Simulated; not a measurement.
# Pb2Mg2O2C2, ωPBEh: a self-consistent calculation at fixed positions

Program: an electronic-structure code (development build), plane waves with its own PAW datasets. The cell is a known structure type with other elements put in, at an estimated volume. It was generated, and needn't be a real material.

## Input

Lengths are in Å, energies in eV and positions fractional. Keys for the starting density, mixing and convergence are left out.

```yaml
crystal:
  lattice:
    - [1.764161, 3.05561, 0.0]
    - [-1.764161, 3.05561, 0.0]
    - [0.0, -2.037073, 10.865259]
  atoms:
    - { symbol: Pb, position: [0.0, 0.0, 0.0] }
    - { symbol: Pb, position: [0.5, 0.5, 0.5] }
    - { symbol: Mg, position: [0.73919, 0.73919, 0.21757] }
    - { symbol: Mg, position: [0.26081, 0.26081, 0.78243] }
    - { symbol: O, position: [0.19972, 0.19972, 0.59916] }
    - { symbol: O, position: [0.80028, 0.80028, 0.40084] }
    - { symbol: C, position: [0.61816, 0.61816, 0.85448] }
    - { symbol: C, position: [0.38184, 0.38184, 0.14552] }
kpoints:
  mp_grid: { grid: [4, 4, 1], shift: [0, 0, 0] }
magnetization:
  spin_polarized: false
scf:
  occupations: { method: fermi_dirac }
hamiltonian:
  pseudopotentials: { kind: paw }
  xc: wpbeh
basis:
  ecutwfc: 420
```

## Result

The hybrid ran on the mesh above. Its free energy and density were then corrected to a 6×6×2 mesh, by adding the change that a PBE run showed between the two meshes.

- Free energy: -29274.9933 eV per cell, -3659.3742 eV per atom (its zero depends on the PAW datasets)
- Valence electrons: 68
- k-points at the start of the run: 7
- Spin: not polarised

Electrons near each atom are the smooth valence density's integral over a sphere (radii in Å: Pb 1.40, Mg 1.40, O 0.95, C 1.06). The spheres may overlap, only waves up to 11 Å⁻¹ are summed, and the values aren't ionic charges.

| Atom | Electrons |
|---|---|
| Pb 1 | 12.01 |
| Pb 2 | 11.95 |
| Mg 3 | 9.49 |
| Mg 4 | 9.49 |
| O 5 | 5.67 |
| O 6 | 5.67 |
| C 7 | 3.58 |
| C 8 | 3.58 |

Long-wave Fourier components of the smooth valence density, as its integral over the cell times exp(-iG·r), in electrons:

| h k l | d, Å | Re | Im |
|---|---|---|---|
| 0 0 1 | 10.865 | -0.88 | 0.00 |
| 0 0 2 | 5.433 | 8.07 | 0.00 |
| 0 0 3 | 3.622 | -11.3 | 0.00 |
| 0 1 0 | 3.042 | -1.79 | 0.00 |
| 1 0 0 | 3.042 | -1.79 | 0.00 |
| 1 1 -1 | 3.042 | -1.79 | 0.00 |
| 0 1 -1 | 3.003 | -6.04 | 0.00 |
| 1 0 -1 | 3.003 | -6.04 | 0.00 |
| 1 1 0 | 3.003 | -6.04 | 0.00 |
| 0 1 1 | 2.861 | 25.8 | 0.00 |
| 1 0 1 | 2.861 | 25.8 | 0.00 |
| 1 1 -2 | 2.861 | 25.8 | 0.00 |
| 0 1 -2 | 2.767 | 7.75 | 0.00 |
| 1 0 -2 | 2.767 | 7.75 | 0.00 |

This state isn't known to be the ground state.
